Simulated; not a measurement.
# Pt4Yb2, r2SCAN: a self-consistent calculation at fixed positions

Program: an electronic-structure code (development build), plane waves with its own PAW datasets. The cell is a known structure type with other elements put in, then strained and with its atoms displaced. It was generated, and needn't be a real material.

## Input

Lengths are in Å, energies in eV and positions fractional. Keys for the starting density, mixing and convergence are left out.

```yaml
crystal:
  lattice:
    - [-0.037154, 3.787589, 3.830343]
    - [3.831552, -0.023246, 3.816434]
    - [3.859703, 3.801831, -0.051396]
  atoms:
    - { symbol: Pt, position: [0.619802, 0.631763, 0.652046] }
    - { symbol: Pt, position: [0.14901, 0.575554, 0.625926] }
    - { symbol: Pt, position: [0.584705, 0.631137, 0.135133] }
    - { symbol: Pt, position: [0.620022, 0.147568, 0.615762] }
    - { symbol: Yb, position: [0.011791, 0.016108, 0.972898] }
    - { symbol: Yb, position: [0.237486, 0.240297, 0.263368] }
kpoints:
  mp_grid: { grid: [4, 4, 4], shift: [0.5, 0.0, 0.0] }
magnetization:
  spin_polarized: false
scf:
  occupations: { method: gaussian, width: 0.0518 }
  lower_state_search: standard
hamiltonian:
  pseudopotentials: { kind: paw }
  xc: r2scan
basis:
  ecutwfc: 500
```

## Result

- Free energy: -77764.5589 eV per cell, -12960.7598 eV per atom (its zero depends on the PAW datasets)
- Energy extrapolated to zero smearing: -77764.5522 eV per cell
- Valence electrons: 120
- k-points at the start of the run: 32
- Spin: not polarised

Electrons near each atom are the smooth valence density's integral over a sphere (radii in Å: Pt 1.40, Yb 1.40). The spheres may overlap, only waves up to 11 Å⁻¹ are summed, and the values aren't ionic charges.

| Atom | Electrons |
|---|---|
| Pt 1 | 17.16 |
| Pt 2 | 17.22 |
| Pt 3 | 17.18 |
| Pt 4 | 17.20 |
| Yb 5 | 22.09 |
| Yb 6 | 22.07 |

Long-wave Fourier components of the smooth valence density, as the integral over the cell of the density times exp(-iG·r), in electrons:

| h k l | d, Å | Re | Im |
|---|---|---|---|
| 0 0 1 | 4.469 | -1.65 | 4.23 |
| 1 0 0 | 4.447 | -3.35 | -5.89 |
| 0 1 0 | 4.427 | -2.54 | -5.64 |
| 1 1 1 | 4.391 | 2.94 | -4.69 |
| 0 1 1 | 3.864 | 3.60 | 2.52 |
| 1 1 0 | 3.849 | 1.91 | -5.83 |
| 1 0 1 | 3.806 | -1.15 | 1.66 |
| 1 0 -1 | 2.750 | 30.7 | -1.23 |
| 0 1 -1 | 2.720 | 29.7 | 4.13 |
| 1 -1 0 | 2.715 | 31.5 | 6.99 |
| 1 1 2 | 2.708 | 31.0 | 6.11 |
| 1 2 1 | 2.704 | 29.8 | 9.69 |
| 2 1 1 | 2.693 | 29.7 | 5.82 |
| 0 1 2 | 2.337 | 27.0 | 26.6 |

This state isn't known to be the ground state.
